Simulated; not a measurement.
# As2AuGeTe4, PBE +U: a self-consistent calculation at fixed positions

Program: an electronic-structure code (development build), plane waves with its own PAW datasets. The cell is a known structure type with other elements put in, at an estimated volume. It was generated, and needn't be a real material.

## Input

Lengths are in Å, energies in eV and positions fractional. Keys for the starting density, mixing and convergence are left out.

```yaml
crystal:
  lattice:
    - [-4.01196, 4.01196, 3.393299]
    - [4.01196, -4.01196, 3.393299]
    - [4.01196, 4.01196, -3.393299]
  atoms:
    - { symbol: As, position: [0.5, 0.0, 0.5] }
    - { symbol: As, position: [0.0, 0.5, 0.5] }
    - { symbol: Au, position: [0.5, 0.5, 0.0] }
    - { symbol: Ge, position: [0.0, 0.0, 0.0] }
    - { symbol: Te, position: [0.40113, 0.40113, 0.35148] }
    - { symbol: Te, position: [0.59887, 0.95035, 0.0] }
    - { symbol: Te, position: [0.04965, 0.04965, 0.64852] }
    - { symbol: Te, position: [0.95035, 0.59887, 0.0] }
kpoints:
  mp_grid: { grid: [4, 4, 3], shift: [0.5, 0.5, 0.0] }
magnetization:
  spin_polarized: false
scf:
  occupations: { method: fermi_dirac }
  lower_state_search: "off"
hamiltonian:
  pseudopotentials: { kind: paw }
  xc: pbe
  hubbard:
    projectors: all-electron-ortho-atomic
    sites: [{ species: Au, l: d, u_eff: 1.37 }]
basis:
  ecutwfc: 420
```

## Result

- Free energy: -55073.1748 eV per cell, -6884.1468 eV per atom (its zero depends on the PAW datasets)
- Energy extrapolated to zero smearing: -55073.0833 eV per cell
- Valence electrons: 127
- k-points at the start of the run: 16
- Spin: not polarised

Electrons near each atom are the smooth valence density's integral over a sphere (radii in Å: As 1.40, Au 1.40, Ge 1.40, Te 1.40). The spheres may overlap, only waves up to 11 Å⁻¹ are summed, and the values aren't ionic charges.

| Atom | Electrons |
|---|---|
| As 1 | 13.48 |
| As 2 | 13.48 |
| Au 3 | 17.90 |
| Ge 4 | 13.21 |
| Te 5 | 14.05 |
| Te 6 | 14.05 |
| Te 7 | 14.05 |
| Te 8 | 14.05 |

Eigenvalues of the Hubbard occupation matrices (for one spin):

- Au 3 5d: 0.96 0.96 0.98 0.99 0.99

Long-wave Fourier components of the smooth valence density, as its integral over the cell times exp(-iG·r), in electrons:

| h k l | d, Å | Re | Im |
|---|---|---|---|
| 0 0 1 | 5.674 | 13.4 | 0.00 |
| 1 -1 0 | 5.674 | 13.4 | 0.00 |
| 0 1 0 | 5.182 | -0.41 | 0.00 |
| 0 1 -1 | 5.182 | -0.41 | 0.00 |
| 1 0 0 | 5.182 | -0.41 | 0.00 |
| 1 0 -1 | 5.182 | -0.41 | 0.00 |
| 1 -1 1 | 4.012 | 21.3 | 0.00 |
| 1 -1 -1 | 4.012 | 21.3 | 0.00 |
| 1 1 -1 | 3.393 | 5.31 | 0.00 |
| 2 -1 0 | 3.172 | -3.93 | -27.8 |
| 2 -1 -1 | 3.172 | -3.94 | -27.8 |
| 0 1 1 | 3.172 | -3.94 | 27.8 |
| 0 1 -2 | 3.172 | -3.94 | 27.8 |
| 1 0 1 | 3.172 | -3.94 | 27.8 |

This state isn't known to be the ground state.
